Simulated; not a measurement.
# Ca6As6, PBE: a self-consistent calculation at fixed positions

Program: an electronic-structure code (development build), plane waves with its own PAW datasets. The cell is a slab in vacuum. It was generated, and needn't be a real material.

## Input

Lengths are in Å, energies in eV and positions fractional. Keys for the starting density, mixing and convergence are left out.

```yaml
crystal:
  lattice:
    - [7.793766, 0.0, 0.0]
    - [0.322533, 5.947518, 0.0]
    - [0.0, 0.0, 21.85254499]
  atoms:
    - { symbol: Ca, position: [0.751874, 0.511571, 0.49141096] }
    - { symbol: Ca, position: [0.272251, 0.502673, 0.41416358] }
    - { symbol: Ca, position: [0.214714, 0.498939, 0.60660037] }
    - { symbol: As, position: [0.589617, 0.316964, 0.60494667] }
    - { symbol: As, position: [0.56538, 0.706946, 0.59572065] }
    - { symbol: As, position: [0.583919, 0.223423, 0.39339963] }
    - { symbol: As, position: [0.590685, 0.7655, 0.39785293] }
    - { symbol: As, position: [0.036709, 0.218588, 0.50126838] }
    - { symbol: As, position: [0.066043, 0.799624, 0.50127211] }
    - { symbol: Ca, position: [0.919731, 0.995119, 0.394789] }
    - { symbol: Ca, position: [0.395027, 0.007599, 0.50188415] }
    - { symbol: Ca, position: [0.887127, 0.010167, 0.59083699] }
kpoints:
  mp_grid: { grid: [3, 3, 1], shift: [0.0, 0.5, 0.0] }
magnetization:
  spin_polarized: false
scf:
  occupations: { method: fermi_dirac }
hamiltonian:
  pseudopotentials: { kind: paw }
  xc: pbe
basis:
  ecutwfc: 420
efield:
  axis: 3
  dipole_correction: true
```

## Result

- Free energy: -40044.3221 eV per cell, -3337.0268 eV per atom (its zero depends on the PAW datasets)
- Energy extrapolated to zero smearing: -40044.2185 eV per cell
- Valence electrons: 150
- k-points at the start of the run: 5
- Spin: not polarised

Electrons near each atom are the smooth valence density's integral over a sphere (radii in Å: Ca 1.40, As 1.40). The spheres may overlap, only waves up to 11 Å⁻¹ are summed, and the values aren't ionic charges.

| Atom | Electrons |
|---|---|
| Ca 1 | 8.56 |
| Ca 2 | 8.41 |
| Ca 3 | 8.37 |
| As 4 | 14.08 |
| As 5 | 14.10 |
| As 6 | 13.95 |
| As 7 | 13.97 |
| As 8 | 14.25 |
| As 9 | 14.24 |
| Ca 10 | 8.49 |
| Ca 11 | 8.46 |
| Ca 12 | 8.57 |

Long-wave Fourier components of the smooth valence density, as the integral over the cell of the density times exp(-iG·r), in electrons:

| h k l | d, Å | Re | Im |
|---|---|---|---|
| 0 0 1 | 21.852 | -129 | -0.46 |
| 0 0 2 | 10.926 | 77.0 | 0.48 |
| 1 0 0 | 7.782 | -14.6 | 15.4 |
| 1 0 1 | 7.331 | 9.54 | -9.85 |
| 1 0 -1 | 7.331 | 5.26 | -11.8 |
| 0 0 3 | 7.284 | -17.3 | 0.06 |
| 1 0 2 | 6.339 | 8.17 | -2.09 |
| 1 0 -2 | 6.339 | 13.0 | 0.81 |
| 0 1 0 | 5.947 | 1.27 | 0.44 |
| 0 1 1 | 5.739 | -1.66 | -9.26 |
| 0 1 -1 | 5.739 | -2.74 | 7.32 |
| 0 0 4 | 5.463 | -25.4 | -0.80 |
| 1 0 3 | 5.318 | -30.3 | 14.7 |
| 1 0 -3 | 5.318 | -31.1 | 12.0 |

This state isn't known to be the ground state.
